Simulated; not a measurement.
# Ag2AsRbGa4, PBE0: a self-consistent calculation at fixed positions

Program: an electronic-structure code (development build), plane waves with its own PAW datasets. The cell is a known structure type with other elements put in, then strained and with its atoms displaced. It was generated, and needn't be a real material.

## Input

Lengths are in Å, energies in eV and positions fractional. Keys for the starting density, mixing and convergence are left out.

```yaml
crystal:
  lattice:
    - [-3.319991, 3.385353, 4.079729]
    - [3.285977, -3.332132, 4.007009]
    - [3.311508, 3.32365, -4.035364]
  atoms:
    - { symbol: Ag, position: [0.241085, 0.743853, 0.488869] }
    - { symbol: Ag, position: [0.746257, 0.238266, 0.50073] }
    - { symbol: As, position: [0.990686, 0.006942, 0.995197] }
    - { symbol: Rb, position: [0.486112, 0.501141, 0.000451] }
    - { symbol: Ga, position: [0.030092, 0.695559, 0.008347] }
    - { symbol: Ga, position: [0.297745, 0.311298, 0.332751] }
    - { symbol: Ga, position: [0.686031, 0.018856, 0.977005] }
    - { symbol: Ga, position: [0.981708, 0.97883, 0.668747] }
kpoints:
  mp_grid: { grid: [2, 2, 2], shift: [0, 0, 0] }
magnetization:
  spin_polarized: false
scf:
  occupations: { method: fermi_dirac, width: 0.1196 }
hamiltonian:
  pseudopotentials: { kind: paw }
  xc: pbe0
basis:
  ecutwfc: 420
```

## Result

The hybrid ran on the mesh above. Its free energy and density were then corrected to a 4×4×4 mesh, by adding the change that a PBE run showed between the two meshes.

- Free energy: -38436.5030 eV per cell, -4804.5629 eV per atom (its zero depends on the PAW datasets)
- Valence electrons: 114
- k-points at the start of the run: 8
- Spin: not polarised

Electrons near each atom are the smooth valence density's integral over a sphere (radii in Å: Ag 1.40, As 1.40, Rb 1.40, Ga 1.40). The spheres may overlap, only waves up to 11 Å⁻¹ are summed, and the values aren't ionic charges.

| Atom | Electrons |
|---|---|
| Ag 1 | 18.19 |
| Ag 2 | 18.09 |
| As 3 | 16.20 |
| Rb 4 | 7.51 |
| Ga 5 | 12.43 |
| Ga 6 | 12.60 |
| Ga 7 | 12.76 |
| Ga 8 | 12.64 |

Long-wave Fourier components of the smooth valence density, as its integral over the cell times exp(-iG·r), in electrons:

| h k l | d, Å | Re | Im |
|---|---|---|---|
| 1 0 0 | 5.197 | 21.3 | -1.03 |
| 1 0 -1 | 5.133 | 21.8 | 1.17 |
| 0 1 -1 | 5.130 | 17.9 | -2.44 |
| 0 1 0 | 5.091 | 21.1 | -0.18 |
| 1 -1 0 | 4.710 | -2.39 | 3.18 |
| 0 0 1 | 4.698 | -2.17 | 0.37 |
| 1 1 -1 | 4.043 | -20.7 | -1.43 |
| 1 -1 1 | 3.354 | 22.7 | 1.61 |
| 1 -1 -1 | 3.299 | 24.1 | -0.08 |
| 2 0 -1 | 3.091 | 38.5 | -23.8 |
| 1 1 0 | 3.069 | 38.0 | 28.9 |
| 1 1 -2 | 3.060 | 39.9 | 28.3 |
| 0 2 -1 | 3.045 | 37.1 | -26.5 |
| 2 -1 0 | 2.821 | 0.44 | -20.3 |

This state isn't known to be the ground state.
